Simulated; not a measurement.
# Ti2P2, PBE +U: a self-consistent calculation at fixed positions

Program: an electronic-structure code (development build), plane waves with its own PAW datasets. The cell is a known structure type with other elements put in, at an estimated volume. It was generated, and needn't be a real material.

## Input

Lengths are in Å, energies in eV and positions fractional. Keys for the starting density, mixing and convergence are left out.

```yaml
crystal:
  lattice:
    - [5.03129704, 2.51564852, 2.51564852]
    - [2.51564852, 5.03129704, 2.51564852]
    - [2.51564852, 2.51564852, 5.03129704]
  symmetry: { detect: false, time_reversal: true }
  atoms:
    - { symbol: Ti, position: [0.0, 0.0, 0.0], spin: 1.0 }
    - { symbol: Ti, position: [0.5, 0.5, 0.5], spin: -1.0 }
    - { symbol: P, position: [0.25, 0.25, 0.25] }
    - { symbol: P, position: [0.75, 0.75, 0.75] }
kpoints:
  mp_grid: { grid: [6, 6, 6], shift: [0.5, 0.5, 0.5] }
magnetization:
  spin_polarized: true
scf:
  occupations: { method: fermi_dirac, width: 0.0366 }
  lower_state_search: "off"
hamiltonian:
  pseudopotentials: { kind: paw }
  xc: pbe
  hubbard:
    projectors: all-electron-ortho-atomic
    sites: [{ l: d, u_eff: 2.08, site: 0 }, { l: d, u_eff: 2.08, site: 1 }]
basis:
  ecutwfc: 420
```

## Result

- Free energy: -6510.8818 eV per cell, -1627.7204 eV per atom (its zero depends on the PAW datasets)
- Energy extrapolated to zero smearing: -6510.8761 eV per cell
- Valence electrons: 34
- k-points at the start of the run: 108
- Spin: collinear
- Total spin moment of the cell: about 0.0 μB

Electrons near each atom are the smooth valence density's integral over a sphere (radii in Å: Ti 1.40, P 1.39). The spheres may overlap, only waves up to 11 Å⁻¹ are summed, and the values aren't ionic charges. The spin moments are the program's own, from other spheres that don't overlap.

| Atom | Electrons | Spin moment, μB |
|---|---|---|
| Ti 1 | 10.99 | 0.36 |
| Ti 2 | 10.99 | -0.36 |
| P 3 | 4.86 | 0.00 |
| P 4 | 4.86 | 0.00 |

Long-wave Fourier components of the smooth valence density, as the integral over the cell of the density times exp(-iG·r), in electrons:

| h k l | d, Å | Re | Im |
|---|---|---|---|
| 0 1 1 | 2.905 | 10.7 | 0.00 |
| 1 0 1 | 2.905 | 10.7 | 0.00 |
| 1 1 0 | 2.905 | 10.7 | 0.00 |
| 2 2 2 | 2.905 | 10.7 | 0.00 |
| 1 1 2 | 2.516 | 14.6 | 0.00 |
| 1 2 1 | 2.516 | 14.6 | 0.00 |
| 2 1 1 | 2.516 | 14.6 | 0.00 |
| 1 0 -1 | 1.779 | 8.22 | 0.00 |
| 0 1 -1 | 1.779 | 8.22 | 0.00 |
| 3 2 3 | 1.779 | 8.23 | 0.00 |
| 1 -1 0 | 1.779 | 8.22 | 0.00 |
| 2 3 3 | 1.779 | 8.23 | 0.00 |
| 3 3 2 | 1.779 | 8.23 | 0.00 |
| 0 0 2 | 1.517 | 6.60 | 0.00 |

This state isn't known to be the ground state.
